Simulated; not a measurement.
# Si2S2Zr2, r2SCANh: a self-consistent calculation at fixed positions

Program: an electronic-structure code (development build), plane waves with its own PAW datasets. The cell is strained, with displaced atoms. It was generated, and needn't be a real material.

## Input

Lengths are in Å, energies in eV and positions fractional. Keys for the starting density, mixing and convergence are left out.

```yaml
crystal:
  lattice:
    - [3.496785, 0.018072, 0.00233]
    - [0.018072, 3.568404, -0.056586]
    - [0.005297, -0.128633, 8.186042]
  atoms:
    - { symbol: Si, position: [0.022602, 0.054903, 0.002593] }
    - { symbol: Si, position: [0.579895, 0.521929, 0.038296] }
    - { symbol: S, position: [0.936654, 0.4986, 0.624981] }
    - { symbol: S, position: [0.539016, 0.983527, 0.380498] }
    - { symbol: Zr, position: [0.943514, 0.456113, 0.297726] }
    - { symbol: Zr, position: [0.494342, 0.044369, 0.685295] }
kpoints:
  mp_grid: { grid: [3, 3, 1], shift: [0, 0, 0] }
magnetization:
  spin_polarized: false
scf:
  occupations: { method: methfessel_paxton, width: 0.243 }
hamiltonian:
  pseudopotentials: { kind: paw }
  xc: r2scanh
basis:
  ecutwfc: 500
```

## Result

The hybrid ran on the mesh above. Its free energy and density were then corrected to a 5×5×3 mesh, by adding the change that an r2SCAN run showed between the two meshes.

- Free energy: -11483.9555 eV per cell, -1913.9926 eV per atom (its zero depends on the PAW datasets)
- Valence electrons: 44
- k-points at the start of the run: 5
- Spin: not polarised

Electrons near each atom are the smooth valence density's integral over a sphere (radii in Å: Si 1.40, S 1.32, Zr 1.40). The spheres may overlap, only waves up to 11 Å⁻¹ are summed, and the values aren't ionic charges.

| Atom | Electrons |
|---|---|
| Si 1 | 3.48 |
| Si 2 | 3.59 |
| S 3 | 5.77 |
| S 4 | 5.79 |
| Zr 5 | 10.32 |
| Zr 6 | 10.18 |

Long-wave Fourier components of the smooth valence density, as the integral over the cell of the density times exp(-iG·r), in electrons:

| h k l | d, Å | Re | Im |
|---|---|---|---|
| 0 0 1 | 8.183 | -8.39 | -1.14 |
| 0 0 2 | 4.091 | -7.89 | -2.34 |
| 0 1 0 | 3.567 | -0.17 | -3.97 |
| 1 0 0 | 3.497 | -0.36 | 4.95 |
| 0 1 -1 | 3.308 | -0.96 | -7.12 |
| 0 1 1 | 3.233 | -0.52 | 8.40 |
| 1 0 1 | 3.217 | 3.32 | -8.85 |
| 1 0 -1 | 3.214 | -1.06 | 5.84 |
| 0 1 -2 | 2.732 | 1.46 | 3.68 |
| 0 0 3 | 2.728 | 13.2 | 0.79 |
| 1 0 2 | 2.660 | -1.06 | 1.54 |
| 1 0 -2 | 2.656 | 0.14 | -3.70 |
| 0 1 2 | 2.648 | 0.44 | 0.22 |
| 1 1 0 | 2.510 | -10.8 | -2.72 |

This state isn't known to be the ground state.
